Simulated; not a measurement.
# Cd6Al4Si6, r2SCAN: a self-consistent calculation at fixed positions

Program: an electronic-structure code (development build), plane waves with its own PAW datasets. The cell is a known structure type with other elements put in, at an estimated volume. It was generated, and needn't be a real material.

## Input

Lengths are in Å, energies in eV and positions fractional. Keys for the starting density, mixing and convergence are left out.

```yaml
crystal:
  lattice:
    - [5.197205, 0.0, 0.0]
    - [-1.377463, 6.933215, 0.0]
    - [-2.298829, -2.141668, 7.767973]
  atoms:
    - { symbol: Cd, position: [0.0379, 0.29782, 0.41027] }
    - { symbol: Cd, position: [0.9621, 0.70218, 0.58973] }
    - { symbol: Cd, position: [0.13449, 0.31956, 0.05623] }
    - { symbol: Cd, position: [0.86551, 0.68044, 0.94377] }
    - { symbol: Cd, position: [0.36147, 0.02378, 0.22702] }
    - { symbol: Cd, position: [0.63853, 0.97622, 0.77298] }
    - { symbol: Al, position: [0.0633, 0.6522, 0.2757] }
    - { symbol: Al, position: [0.9367, 0.3478, 0.7243] }
    - { symbol: Al, position: [0.4058, 0.6734, 0.0383] }
    - { symbol: Al, position: [0.5942, 0.3266, 0.9617] }
    - { symbol: Si, position: [0.2808, 0.0509, 0.5372] }
    - { symbol: Si, position: [0.7192, 0.9491, 0.4628] }
    - { symbol: Si, position: [0.5428, 0.4147, 0.3476] }
    - { symbol: Si, position: [0.4572, 0.5853, 0.6524] }
    - { symbol: Si, position: [0.8222, 0.0191, 0.1174] }
    - { symbol: Si, position: [0.1778, 0.9809, 0.8826] }
kpoints:
  mp_grid: { grid: [4, 3, 3], shift: [0.5, 0.5, 0.5] }
magnetization:
  spin_polarized: false
scf:
  occupations: { method: gaussian, width: 0.0717 }
  lower_state_search: "off"
hamiltonian:
  pseudopotentials: { kind: paw }
  xc: r2scan
basis:
  ecutwfc: 500
```

## Result

- Free energy: -55592.6822 eV per cell, -3474.5426 eV per atom (its zero depends on the PAW datasets)
- Energy extrapolated to zero smearing: -55592.6726 eV per cell
- Valence electrons: 156
- k-points at the start of the run: 18
- Spin: not polarised

Electrons near each atom are the smooth valence density's integral over a sphere (radii in Å: Cd 1.40, Al 1.40, Si 1.40). The spheres may overlap, only waves up to 11 Å⁻¹ are summed, and the values aren't ionic charges.

| Atom | Electrons |
|---|---|
| Cd 1 | 19.01 |
| Cd 2 | 19.01 |
| Cd 3 | 19.13 |
| Cd 4 | 19.13 |
| Cd 5 | 19.08 |
| Cd 6 | 19.08 |
| Al 7 | 1.91 |
| Al 8 | 1.91 |
| Al 9 | 2.04 |
| Al 10 | 2.04 |
| Si 11 | 3.23 |
| Si 12 | 3.23 |
| Si 13 | 3.18 |
| Si 14 | 3.18 |
| Si 15 | 3.35 |
| Si 16 | 3.35 |

Long-wave Fourier components of the smooth valence density, as its integral over the cell times exp(-iG·r), in electrons:

| h k l | d, Å | Re | Im |
|---|---|---|---|
| 0 0 1 | 7.768 | 7.29 | 0.00 |
| 0 1 0 | 6.684 | 12.1 | 0.00 |
| 0 1 -1 | 5.901 | 33.2 | 0.00 |
| 1 0 -1 | 4.866 | 27.4 | 0.00 |
| 1 0 0 | 4.820 | 30.2 | 0.00 |
| 1 -1 0 | 4.516 | -3.77 | 0.00 |
| 0 1 1 | 4.509 | -30.9 | 0.00 |
| 1 -1 -1 | 4.136 | 9.40 | 0.00 |
| 0 0 2 | 3.884 | 9.49 | 0.00 |
| 0 1 -2 | 3.829 | -46.7 | 0.00 |
| 1 1 -1 | 3.759 | 17.3 | 0.00 |
| 1 -1 1 | 3.708 | 10.3 | 0.00 |
| 1 0 -2 | 3.662 | 58.5 | 0.00 |
| 1 0 1 | 3.604 | -38.7 | 0.00 |

This state isn't known to be the ground state.
